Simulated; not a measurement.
# Ni2Ti2Ga6, PBE: a self-consistent calculation at fixed positions

Program: an electronic-structure code (development build), plane waves with its own PAW datasets. The cell is a known structure type with other elements put in, at an estimated volume. It was generated, and needn't be a real material.

## Input

Lengths are in Å, energies in eV and positions fractional. Keys for the starting density, mixing and convergence are left out.

```yaml
crystal:
  lattice:
    - [2.924885, 5.066043, 0.0]
    - [-2.924885, 5.066043, 0.0]
    - [0.0, -3.377362, 5.344517]
  atoms:
    - { symbol: Ni, position: [0.3506, 0.3506, 0.0518] }
    - { symbol: Ni, position: [0.6494, 0.6494, 0.9482] }
    - { symbol: Ti, position: [0.1445, 0.1445, 0.4335] }
    - { symbol: Ti, position: [0.8555, 0.8555, 0.5665] }
    - { symbol: Ga, position: [0.5606, 0.9482, 0.7365] }
    - { symbol: Ga, position: [0.2277, 0.5606, 0.7365] }
    - { symbol: Ga, position: [0.9482, 0.2277, 0.7365] }
    - { symbol: Ga, position: [0.4394, 0.0518, 0.2635] }
    - { symbol: Ga, position: [0.7723, 0.4394, 0.2635] }
    - { symbol: Ga, position: [0.0518, 0.7723, 0.2635] }
kpoints:
  mp_grid: { grid: [4, 4, 4], shift: [0.0, 0.0, 0.5] }
magnetization:
  spin_polarized: false
scf:
  occupations: { method: fermi_dirac, width: 0.0487 }
  lower_state_search: "off"
hamiltonian:
  pseudopotentials: { kind: paw }
  xc: pbe
basis:
  ecutwfc: 420
```

## Result

- Free energy: -39368.3401 eV per cell, -3936.8340 eV per atom (its zero depends on the PAW datasets)
- Energy extrapolated to zero smearing: -39368.3093 eV per cell
- Valence electrons: 138
- k-points at the start of the run: 12
- Spin: not polarised

Electrons near each atom are the smooth valence density's integral over a sphere (radii in Å: Ni 1.38, Ti 1.40, Ga 1.40). The spheres may overlap, only waves up to 11 Å⁻¹ are summed, and the values aren't ionic charges.

| Atom | Electrons |
|---|---|
| Ni 1 | 17.77 |
| Ni 2 | 17.77 |
| Ti 3 | 11.94 |
| Ti 4 | 11.94 |
| Ga 5 | 12.41 |
| Ga 6 | 12.41 |
| Ga 7 | 12.41 |
| Ga 8 | 12.41 |
| Ga 9 | 12.41 |
| Ga 10 | 12.41 |

Long-wave Fourier components of the smooth valence density, as its integral over the cell times exp(-iG·r), in electrons:

| h k l | d, Å | Re | Im |
|---|---|---|---|
| 0 0 1 | 5.345 | 6.71 | 0.00 |
| 1 0 0 | 4.831 | -3.43 | 0.00 |
| 1 1 -1 | 4.831 | -3.43 | 0.00 |
| 0 1 0 | 4.831 | -3.43 | 0.00 |
| 1 0 -1 | 4.283 | -20.5 | 0.00 |
| 1 1 0 | 4.283 | -20.5 | 0.00 |
| 0 1 -1 | 4.283 | -20.5 | 0.00 |
| 1 0 1 | 3.143 | -31.0 | 0.00 |
| 1 1 -2 | 3.143 | -31.0 | 0.00 |
| 0 1 1 | 3.143 | -31.0 | 0.00 |
| 2 1 -1 | 2.925 | 15.6 | 0.00 |
| 1 2 -1 | 2.925 | 15.6 | 0.00 |
| 1 -1 0 | 2.925 | 15.6 | 0.00 |
| 1 0 -2 | 2.709 | -3.63 | 0.00 |

This state isn't known to be the ground state.
